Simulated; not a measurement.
# Mn2Au2Pt2Be2Se2, r2SCAN: a self-consistent calculation at fixed positions

Program: an electronic-structure code (development build), plane waves with its own PAW datasets. The cell is a stack of two films. It was generated, and needn't be a real material.

## Input

Lengths are in Å, energies in eV and positions fractional. Keys for the starting density, mixing and convergence are left out.

```yaml
crystal:
  lattice:
    - [3.87833, -0.021753, -0.010467]
    - [1.958004, -3.387202, 0.007461]
    - [-0.035651, -0.049926, 13.013243]
  atoms:
    - { symbol: Mn, position: [0.869047, 0.905023, 0.222658] }
    - { symbol: Mn, position: [0.241587, 0.183808, 0.519213] }
    - { symbol: Au, position: [0.531872, 0.588127, 0.145585] }
    - { symbol: Au, position: [0.853505, 0.912596, 0.453058] }
    - { symbol: Pt, position: [0.241014, 0.166549, 0.068965] }
    - { symbol: Pt, position: [0.599187, 0.495231, 0.377316] }
    - { symbol: Be, position: [0.105127, 0.679004, 0.70396] }
    - { symbol: Be, position: [0.502196, 0.951724, 0.87476] }
    - { symbol: Se, position: [0.487289, 0.977021, 0.737771] }
    - { symbol: Se, position: [0.792656, 0.342782, 0.92915] }
kpoints:
  mp_grid: { grid: [5, 5, 2], shift: [0.0, 0.5, 0.5] }
magnetization:
  spin_polarized: false
scf:
  occupations: { method: cold, width: 0.0905 }
  lower_state_search: "off"
hamiltonian:
  pseudopotentials: { kind: paw }
  xc: r2scan
basis:
  ecutwfc: 500
```

## Result

- Free energy: -70339.9282 eV per cell, -7033.9928 eV per atom (its zero depends on the PAW datasets)
- Energy extrapolated to zero smearing: -70339.9313 eV per cell
- Valence electrons: 140
- k-points at the start of the run: 25
- Spin: not polarised

Electrons near each atom are the smooth valence density's integral over a sphere (radii in Å: Mn 1.40, Au 1.40, Pt 1.40, Be 1.31, Se 1.40). The spheres may overlap, only waves up to 11 Å⁻¹ are summed, and the values aren't ionic charges.

| Atom | Electrons |
|---|---|
| Mn 1 | 14.44 |
| Mn 2 | 14.65 |
| Au 3 | 18.58 |
| Au 4 | 18.66 |
| Pt 5 | 17.52 |
| Pt 6 | 17.36 |
| Be 7 | 1.74 |
| Be 8 | 2.78 |
| Se 9 | 15.47 |
| Se 10 | 15.32 |

Long-wave Fourier components of the smooth valence density, as its integral over the cell times exp(-iG·r), in electrons:

| h k l | d, Å | Re | Im |
|---|---|---|---|
| 0 0 1 | 13.013 | -1.45 | -26.9 |
| 0 0 2 | 6.506 | 14.7 | -1.24 |
| 0 0 3 | 4.338 | -21.7 | -25.7 |
| 1 1 0 | 3.379 | -1.92 | -14.4 |
| 0 1 0 | 3.376 | 13.2 | -8.50 |
| 1 0 0 | 3.347 | -14.4 | 14.7 |
| 0 1 1 | 3.274 | -0.21 | 2.51 |
| 1 1 -1 | 3.272 | -0.95 | 1.80 |
| 1 1 1 | 3.270 | 12.2 | -40.8 |
| 0 1 -1 | 3.262 | -23.4 | -20.5 |
| 0 0 4 | 3.253 | 6.49 | 23.9 |
| 1 0 -1 | 3.248 | -13.9 | 2.31 |
| 1 0 1 | 3.235 | 6.63 | -4.65 |
| 0 1 2 | 3.006 | -1.36 | -34.4 |

This state isn't known to be the ground state.
